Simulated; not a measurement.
# S4Ba2Cu2, PBE +U: a self-consistent calculation at fixed positions

Program: an electronic-structure code (development build), plane waves with its own PAW datasets. The cell is a known structure type with other elements put in, at an estimated volume. It was generated, and needn't be a real material.

## Input

Lengths are in Å, energies in eV and positions fractional. Keys for the starting density, mixing and convergence are left out.

```yaml
crystal:
  lattice:
    - [4.513921, 0.0, 0.0]
    - [0.0, 4.513921, 0.0]
    - [0.0, 0.0, 9.061468]
  atoms:
    - { symbol: S, position: [0.75, 0.25, 0.5] }
    - { symbol: S, position: [0.25, 0.75, 0.5] }
    - { symbol: S, position: [0.25, 0.25, 0.1528] }
    - { symbol: S, position: [0.75, 0.75, 0.8472] }
    - { symbol: Ba, position: [0.25, 0.25, 0.8048] }
    - { symbol: Ba, position: [0.75, 0.75, 0.1952] }
    - { symbol: Cu, position: [0.25, 0.25, 0.4135] }
    - { symbol: Cu, position: [0.75, 0.75, 0.5865] }
kpoints:
  mp_grid: { grid: [4, 4, 2], shift: [0.5, 0.5, 0.5] }
magnetization:
  spin_polarized: true
scf:
  occupations: { method: gaussian, width: 0.2315 }
hamiltonian:
  pseudopotentials: { kind: paw }
  xc: pbe
  hubbard:
    projectors: all-electron-ortho-atomic
    sites: [{ species: Cu, l: d, u_eff: 5.6 }, { species: S, l: p, u_eff: 0.0 }]
    v: [{ species: [Cu, S], l: [d, p], v: 0.67, r_cut: 2.835 }]
basis:
  ecutwfc: 420
```

## Result

- Free energy: -28765.5497 eV per cell, -3595.6937 eV per atom (its zero depends on the PAW datasets)
- Energy extrapolated to zero smearing: -28765.4893 eV per cell
- Valence electrons: 82
- k-points at the start of the run: 3
- Spin: collinear, with every site's spin moment under 0.01 μB

Electrons near each atom are the smooth valence density's integral over a sphere (radii in Å: S 1.32, Ba 1.40, Cu 1.40). The spheres may overlap, only waves up to 11 Å⁻¹ are summed, and the values aren't ionic charges.

| Atom | Electrons |
|---|---|
| S 1 | 5.31 |
| S 2 | 5.31 |
| S 3 | 5.33 |
| S 4 | 5.33 |
| Ba 5 | 7.34 |
| Ba 6 | 7.34 |
| Cu 7 | 18.75 |
| Cu 8 | 18.75 |

Long-wave Fourier components of the smooth valence density, as its integral over the cell times exp(-iG·r), in electrons:

| h k l | d, Å | Re | Im |
|---|---|---|---|
| 0 0 1 | 9.062 | -30.1 | 0.00 |
| 0 0 2 | 4.531 | 11.8 | 0.00 |
| 0 1 1 | 4.040 | -13.4 | 0.00 |
| 0 1 -1 | 4.040 | 13.4 | 0.00 |
| 1 0 1 | 4.040 | -13.4 | 0.00 |
| 1 0 -1 | 4.040 | 13.4 | 0.00 |
| 0 1 2 | 3.198 | 25.7 | 0.00 |
| 0 1 -2 | 3.198 | -25.7 | 0.00 |
| 1 0 2 | 3.198 | 25.7 | 0.00 |
| 1 0 -2 | 3.198 | -25.7 | 0.00 |
| 1 1 0 | 3.192 | -37.6 | 0.00 |
| 1 -1 0 | 3.192 | 37.6 | 0.00 |
| 0 0 3 | 3.021 | -14.6 | 0.00 |
| 1 1 1 | 3.010 | 14.3 | 0.00 |

This state isn't known to be the ground state.
